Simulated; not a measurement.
# Ba7Bi8Zn4, PBE: a self-consistent calculation at fixed positions

Program: an electronic-structure code (development build), plane waves with its own PAW datasets. The cell is a crystal's, with a point defect. It was generated, and needn't be a real material.

## Input

Lengths are in Å, energies in eV and positions fractional. Keys for the starting density, mixing and convergence are left out.

```yaml
crystal:
  lattice:
    - [-7.163726, 3.678125, 10.656207]
    - [0.016995, -7.243076, -0.027294]
    - [7.106935, 3.618106, 3.534361]
  atoms:
    - { symbol: Ba, position: [0.328431, 0.373845, 0.043673] }
    - { symbol: Ba, position: [0.202707, 0.134309, 0.471477] }
    - { symbol: Ba, position: [0.705257, 0.62126, 0.927022] }
    - { symbol: Ba, position: [0.078054, 0.763036, 0.842692] }
    - { symbol: Ba, position: [0.578384, 0.188421, 0.297395] }
    - { symbol: Ba, position: [0.429265, 0.801731, 0.722814] }
    - { symbol: Ba, position: [0.912266, 0.273421, 0.16779] }
    - { symbol: Bi, position: [0.455218, 0.294092, 0.665247] }
    - { symbol: Bi, position: [0.952825, 0.733646, 0.137323] }
    - { symbol: Bi, position: [0.045512, 0.276082, 0.884876] }
    - { symbol: Bi, position: [0.591488, 0.777515, 0.326088] }
    - { symbol: Bi, position: [0.1904, 0.560551, 0.408925] }
    - { symbol: Bi, position: [0.706108, 0.086832, 0.919228] }
    - { symbol: Bi, position: [0.315718, 0.874374, 0.101462] }
    - { symbol: Bi, position: [0.781678, 0.386681, 0.577241] }
    - { symbol: Zn, position: [0.369821, 0.870753, 0.361181] }
    - { symbol: Zn, position: [0.895341, 0.356689, 0.89891] }
    - { symbol: Zn, position: [0.115718, 0.602171, 0.123063] }
    - { symbol: Zn, position: [0.575851, 0.113228, 0.616605] }
kpoints:
  mp_grid: { grid: [2, 3, 3], shift: [0.5, 0.5, 0.5] }
magnetization:
  spin_polarized: false
scf:
  occupations: { method: fermi_dirac }
  lower_state_search: "off"
hamiltonian:
  pseudopotentials: { kind: paw }
  xc: pbe
basis:
  ecutwfc: 420
```

## Result

- Free energy: -154099.7934 eV per cell, -8110.5154 eV per atom (its zero depends on the PAW datasets)
- Energy extrapolated to zero smearing: -154099.6406 eV per cell
- Valence electrons: 238
- k-points at the start of the run: 9
- Spin: not polarised

Electrons near each atom are the smooth valence density's integral over a sphere (radii in Å: Ba 1.40, Bi 1.40, Zn 1.40). The spheres may overlap, only waves up to 11 Å⁻¹ are summed, and the values aren't ionic charges.

| Atom | Electrons |
|---|---|
| Ba 1 | 7.35 |
| Ba 2 | 7.36 |
| Ba 3 | 7.41 |
| Ba 4 | 7.40 |
| Ba 5 | 7.45 |
| Ba 6 | 7.37 |
| Ba 7 | 7.52 |
| Bi 8 | 13.14 |
| Bi 9 | 13.13 |
| Bi 10 | 13.31 |
| Bi 11 | 12.90 |
| Bi 12 | 12.93 |
| Bi 13 | 12.97 |
| Bi 14 | 13.09 |
| Bi 15 | 12.90 |
| Zn 16 | 11.35 |
| Zn 17 | 11.78 |
| Zn 18 | 11.59 |
| Zn 19 | 11.53 |

Long-wave Fourier components of the smooth valence density, as its integral over the cell times exp(-iG·r), in electrons:

| h k l | d, Å | Re | Im |
|---|---|---|---|
| 1 0 0 | 12.712 | -4.98 | -5.53 |
| 0 0 1 | 7.869 | 18.7 | -6.64 |
| 1 0 -1 | 7.125 | 66.5 | 11.6 |
| 1 -1 0 | 6.469 | -66.1 | 2.36 |
| 0 1 -1 | 6.445 | -49.8 | 10.9 |
| 2 0 0 | 6.356 | 5.99 | -5.91 |
| 1 0 1 | 6.327 | 19.7 | 2.51 |
| 1 -1 1 | 6.299 | 5.45 | 18.0 |
| 0 1 0 | 6.274 | -7.02 | -7.47 |
| 2 -1 0 | 5.364 | -1.79 | 2.04 |
| 1 1 -1 | 5.321 | -1.06 | -6.50 |
| 2 0 -1 | 5.298 | 7.73 | 3.51 |
| 2 -1 1 | 5.082 | -16.4 | 4.18 |
| 1 1 0 | 5.045 | -10.6 | -1.13 |

This state isn't known to be the ground state.
